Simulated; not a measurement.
# CaMg2As2, a composed functional: a self-consistent calculation at fixed positions

Program: an electronic-structure code (development build), plane waves with its own PAW datasets. The cell is a known structure type with other elements put in, at an estimated volume. It was generated, and needn't be a real material.

## Input

Lengths are in Å, energies in eV and positions fractional. Keys for the starting density, mixing and convergence are left out.

```yaml
crystal:
  lattice:
    - [4.496189, 0.0, 0.0]
    - [-2.248094, 3.893815, 0.0]
    - [0.0, 0.0, 7.313543]
  atoms:
    - { symbol: Ca, position: [0.0, 0.0, 0.0] }
    - { symbol: Mg, position: [0.3333, 0.6667, 0.6315] }
    - { symbol: Mg, position: [0.6667, 0.3333, 0.3685] }
    - { symbol: As, position: [0.3333, 0.6667, 0.246] }
    - { symbol: As, position: [0.6667, 0.3333, 0.754] }
kpoints:
  mp_grid: { grid: [5, 5, 3], shift: [0.0, 0.0, 0.0] }
magnetization:
  spin_polarized: false
scf:
  occupations: { method: fermi_dirac, width: 0.0801 }
  lower_state_search: "off"
hamiltonian:
  pseudopotentials: { kind: paw }
  xc: { exchange: slater, correlation: none }
basis:
  ecutwfc: 420
```

## Result

- Free energy: -14873.1440 eV per cell, -2974.6288 eV per atom (its zero depends on the PAW datasets)
- Energy extrapolated to zero smearing: -14873.1439 eV per cell
- Valence electrons: 60
- k-points at the start of the run: 24
- Spin: not polarised

Electrons near each atom are the smooth valence density's integral over a sphere (radii in Å: Ca 1.40, Mg 1.40, As 1.40). The spheres may overlap, only waves up to 11 Å⁻¹ are summed, and the values aren't ionic charges.

| Atom | Electrons |
|---|---|
| Ca 1 | 8.37 |
| Mg 2 | 8.90 |
| Mg 3 | 8.90 |
| As 4 | 14.07 |
| As 5 | 14.07 |

Long-wave Fourier components of the smooth valence density, as its integral over the cell times exp(-iG·r), in electrons:

| h k l | d, Å | Re | Im |
|---|---|---|---|
| 0 0 1 | 7.314 | -3.01 | 0.00 |
| 0 1 0 | 3.894 | -12.9 | 0.00 |
| 1 0 0 | 3.894 | -12.9 | 0.00 |
| 1 -1 0 | 3.894 | -12.9 | 0.00 |
| 0 0 2 | 3.657 | -17.5 | 0.00 |
| 0 1 1 | 3.437 | 20.5 | 0.00 |
| 0 1 -1 | 3.437 | 1.42 | 0.00 |
| 1 0 1 | 3.437 | 1.42 | 0.00 |
| 1 0 -1 | 3.437 | 20.5 | 0.00 |
| 1 -1 1 | 3.437 | 20.5 | 0.00 |
| 1 -1 -1 | 3.437 | 1.43 | 0.00 |
| 0 1 2 | 2.666 | 27.1 | 0.00 |
| 0 1 -2 | 2.666 | 2.42 | 0.00 |
| 1 0 2 | 2.666 | 2.42 | 0.00 |

This state isn't known to be the ground state.
